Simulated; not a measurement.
# Fe2S, a composed functional: a self-consistent calculation at fixed positions

Program: an electronic-structure code (development build), plane waves with its own PAW datasets. The cell is a crystal's, with a point defect. It was generated, and needn't be a real material.

## Input

Lengths are in Å, energies in eV and positions fractional. Keys for the starting density, mixing and convergence are left out.

```yaml
crystal:
  lattice:
    - [3.357444, -0.003555, -0.058273]
    - [-1.6818, 2.948333, 0.063941]
    - [-0.096498, 0.066552, 5.607136]
  atoms:
    - { symbol: Fe, position: [0.995623, 0.012421, 0.002018] }
    - { symbol: Fe, position: [0.957232, 0.003006, 0.472705] }
    - { symbol: S, position: [0.669198, 0.329062, 0.729721] }
kpoints:
  mp_grid: { grid: [6, 6, 3], shift: [0.0, 0.5, 0.0] }
magnetization:
  spin_polarized: false
scf:
  occupations: { method: gaussian, width: 0.027 }
  lower_state_search: "off"
hamiltonian:
  pseudopotentials: { kind: paw }
  xc:
    exchange: { pbe: { weight: 1.0, kappa: 0.938, mu: 0.2059 } }
    correlation: pbe
basis:
  ecutwfc: 420
```

## Result

- Free energy: -9850.7150 eV per cell, -3283.5717 eV per atom (its zero depends on the PAW datasets)
- Energy extrapolated to zero smearing: -9850.7130 eV per cell
- Valence electrons: 38
- k-points at the start of the run: 54
- Spin: not polarised

Electrons near each atom are the smooth valence density's integral over a sphere (radii in Å: Fe 1.40, S 1.32). The spheres may overlap, only waves up to 11 Å⁻¹ are summed, and the values aren't ionic charges.

| Atom | Electrons |
|---|---|
| Fe 1 | 15.24 |
| Fe 2 | 15.31 |
| S 3 | 5.39 |

Long-wave Fourier components of the smooth valence density, as its integral over the cell times exp(-iG·r), in electrons:

| h k l | d, Å | Re | Im |
|---|---|---|---|
| 0 0 1 | 5.603 | -0.39 | 1.99 |
| 0 1 0 | 2.946 | 21.3 | -3.26 |
| 1 -1 0 | 2.918 | 20.6 | 2.35 |
| 1 0 0 | 2.914 | 20.8 | 5.40 |
| 0 0 2 | 2.802 | 19.0 | 2.80 |
| 1 -1 -1 | 2.634 | -1.49 | 1.26 |
| 0 1 1 | 2.633 | 1.89 | -3.22 |
| 1 0 -1 | 2.605 | 1.80 | 0.06 |
| 0 1 -1 | 2.583 | -1.35 | 2.31 |
| 1 0 1 | 2.566 | -0.50 | -5.29 |
| 1 -1 1 | 2.545 | 2.62 | -4.31 |
| 1 -1 -2 | 2.064 | 17.9 | 1.27 |
| 0 1 2 | 2.055 | 17.0 | 2.71 |
| 1 0 -2 | 2.038 | 17.3 | -0.98 |

This state isn't known to be the ground state.
